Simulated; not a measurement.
# O6Er2H6, r2SCAN: a self-consistent calculation at fixed positions

Program: an electronic-structure code (development build), plane waves with its own PAW datasets. The cell is a known structure type with other elements put in, at an estimated volume. It was generated, and needn't be a real material.

## Input

Lengths are in Å, energies in eV and positions fractional. Keys for the starting density, mixing and convergence are left out.

```yaml
crystal:
  lattice:
    - [6.334306, 0.0, 0.0]
    - [-3.167153, 5.485674, 0.0]
    - [0.0, 0.0, 3.591731]
  atoms:
    - { symbol: O, position: [0.3951, 0.3112, 0.25] }
    - { symbol: O, position: [0.0839, 0.3951, 0.75] }
    - { symbol: O, position: [0.6888, 0.0839, 0.25] }
    - { symbol: O, position: [0.6049, 0.6888, 0.75] }
    - { symbol: O, position: [0.9161, 0.6049, 0.25] }
    - { symbol: O, position: [0.3112, 0.9161, 0.75] }
    - { symbol: Er, position: [0.33333, 0.66667, 0.25] }
    - { symbol: Er, position: [0.66666, 0.33333, 0.75] }
    - { symbol: H, position: [0.277054, 0.135931, 0.25] }
    - { symbol: H, position: [0.141123, 0.277054, 0.75] }
    - { symbol: H, position: [0.864069, 0.141123, 0.25] }
    - { symbol: H, position: [0.722946, 0.864069, 0.75] }
    - { symbol: H, position: [0.858877, 0.722946, 0.25] }
    - { symbol: H, position: [0.135931, 0.858877, 0.75] }
kpoints:
  mp_grid: { grid: [4, 4, 5], shift: [0.0, 0.0, 0.5] }
magnetization:
  spin_polarized: false
scf:
  occupations: { method: fermi_dirac, width: 0.0431 }
  lower_state_search: standard
hamiltonian:
  pseudopotentials: { kind: paw }
  xc: r2scan
basis:
  ecutwfc: 500
```

## Result

- Free energy: -27711.1019 eV per cell, -1979.3644 eV per atom (its zero depends on the PAW datasets)
- Energy extrapolated to zero smearing: -27710.9613 eV per cell
- Valence electrons: 86
- k-points at the start of the run: 42 (the crystal's symmetry wasn't imposed)
- Spin: not polarised

Electrons near each atom are the smooth valence density's integral over a sphere (radii in Å: O 0.95, Er 1.40, H 0.66). The spheres may overlap, only waves up to 11 Å⁻¹ are summed, and the values aren't ionic charges.

| Atom | Electrons |
|---|---|
| O 1 | 5.86 |
| O 2 | 5.86 |
| O 3 | 5.86 |
| O 4 | 5.86 |
| O 5 | 5.86 |
| O 6 | 5.86 |
| Er 7 | 19.77 |
| Er 8 | 19.77 |
| H 9 | 1.03 |
| H 10 | 1.03 |
| H 11 | 1.03 |
| H 12 | 1.03 |
| H 13 | 1.03 |
| H 14 | 1.03 |

Long-wave Fourier components of the smooth valence density, as its integral over the cell times exp(-iG·r), in electrons:

| h k l | d, Å | Re | Im |
|---|---|---|---|
| 0 1 0 | 5.486 | -20.5 | 0.00 |
| 1 0 0 | 5.486 | -20.5 | 0.00 |
| 1 -1 0 | 5.486 | -20.5 | 0.00 |
| 1 1 0 | 3.167 | 18.4 | 0.00 |
| 1 -2 0 | 3.167 | 18.4 | 0.00 |
| 2 -1 0 | 3.167 | 18.4 | 0.00 |
| 0 1 1 | 3.005 | 17.0 | 0.02 |
| 0 1 -1 | 3.005 | -17.0 | 0.02 |
| 1 0 1 | 3.005 | -17.0 | -0.02 |
| 1 0 -1 | 3.005 | 17.0 | -0.01 |
| 1 -1 1 | 3.005 | 17.0 | 0.02 |
| 1 -1 -1 | 3.005 | -17.0 | 0.01 |
| 0 2 0 | 2.743 | -14.8 | 0.00 |
| 2 0 0 | 2.743 | -14.8 | 0.00 |

This state isn't known to be the ground state.
